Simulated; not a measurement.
# Ge8Li4Ca4, PBEsol: a self-consistent calculation at fixed positions

Program: an electronic-structure code (development build), plane waves with its own PAW datasets. The cell is strained, with displaced atoms. It was generated, and needn't be a real material.

## Input

Lengths are in Å, energies in eV and positions fractional. Keys for the starting density, mixing and convergence are left out.

```yaml
crystal:
  lattice:
    - [8.099361, -0.019478, 0.119577]
    - [-0.009486, 3.788121, 0.057781]
    - [0.159584, 0.158348, 10.887207]
  atoms:
    - { symbol: Ge, position: [0.672352, 0.246884, 0.678809] }
    - { symbol: Ge, position: [0.845955, 0.745388, 0.173384] }
    - { symbol: Ge, position: [0.160563, 0.254658, 0.822921] }
    - { symbol: Ge, position: [0.341857, 0.749618, 0.323758] }
    - { symbol: Li, position: [0.987964, 0.245766, 0.614215] }
    - { symbol: Li, position: [0.506431, 0.74231, 0.11858] }
    - { symbol: Li, position: [0.495587, 0.238931, 0.883772] }
    - { symbol: Li, position: [0.004796, 0.755156, 0.38357] }
    - { symbol: Ge, position: [0.218206, 0.247292, 0.439508] }
    - { symbol: Ge, position: [0.275975, 0.76149, 0.940924] }
    - { symbol: Ge, position: [0.716929, 0.246414, 0.065717] }
    - { symbol: Ge, position: [0.774508, 0.739853, 0.561197] }
    - { symbol: Ca, position: [0.13064, 0.2334, 0.135021] }
    - { symbol: Ca, position: [0.368578, 0.756442, 0.632979] }
    - { symbol: Ca, position: [0.636621, 0.245154, 0.356903] }
    - { symbol: Ca, position: [0.861113, 0.742259, 0.864461] }
kpoints:
  mp_grid: { grid: [3, 5, 2], shift: [0.5, 0.0, 0.5] }
magnetization:
  spin_polarized: false
scf:
  occupations: { method: fermi_dirac, width: 0.0415 }
  lower_state_search: "off"
hamiltonian:
  pseudopotentials: { kind: paw }
  xc: pbesol
basis:
  ecutwfc: 420
```

## Result

- Free energy: -42023.1562 eV per cell, -2626.4473 eV per atom (its zero depends on the PAW datasets)
- Energy extrapolated to zero smearing: -42023.1363 eV per cell
- Valence electrons: 164
- k-points at the start of the run: 15
- Spin: not polarised

Electrons near each atom are the smooth valence density's integral over a sphere (radii in Å: Ge 1.40, Li 1.40, Ca 1.40). The spheres may overlap, only waves up to 11 Å⁻¹ are summed, and the values aren't ionic charges.

| Atom | Electrons |
|---|---|
| Ge 1 | 13.09 |
| Ge 2 | 13.07 |
| Ge 3 | 13.03 |
| Ge 4 | 13.03 |
| Li 5 | 2.85 |
| Li 6 | 2.85 |
| Li 7 | 2.80 |
| Li 8 | 2.82 |
| Ge 9 | 13.04 |
| Ge 10 | 13.03 |
| Ge 11 | 13.05 |
| Ge 12 | 13.09 |
| Ca 13 | 8.43 |
| Ca 14 | 8.43 |
| Ca 15 | 8.46 |
| Ca 16 | 8.45 |

Long-wave Fourier components of the smooth valence density, as its integral over the cell times exp(-iG·r), in electrons:

| h k l | d, Å | Re | Im |
|---|---|---|---|
| 0 0 1 | 10.880 | 0.45 | -0.66 |
| 1 0 0 | 8.097 | 0.84 | 0.95 |
| 1 0 1 | 6.589 | 10.2 | 0.38 |
| 1 0 -1 | 6.405 | 11.0 | -0.54 |
| 0 0 2 | 5.440 | 1.98 | -1.07 |
| 1 0 2 | 4.579 | 42.6 | -2.08 |
| 1 0 -2 | 4.455 | -42.1 | -1.09 |
| 2 0 0 | 4.048 | -56.0 | -0.47 |
| 2 0 1 | 3.831 | 9.33 | -3.19 |
| 0 1 0 | 3.787 | 1.10 | -0.02 |
| 2 0 -1 | 3.758 | -7.73 | 1.78 |
| 0 0 3 | 3.627 | -0.60 | -0.60 |
| 0 1 1 | 3.610 | 9.40 | -0.55 |
| 0 1 -1 | 3.544 | -7.60 | 0.40 |

This state isn't known to be the ground state.
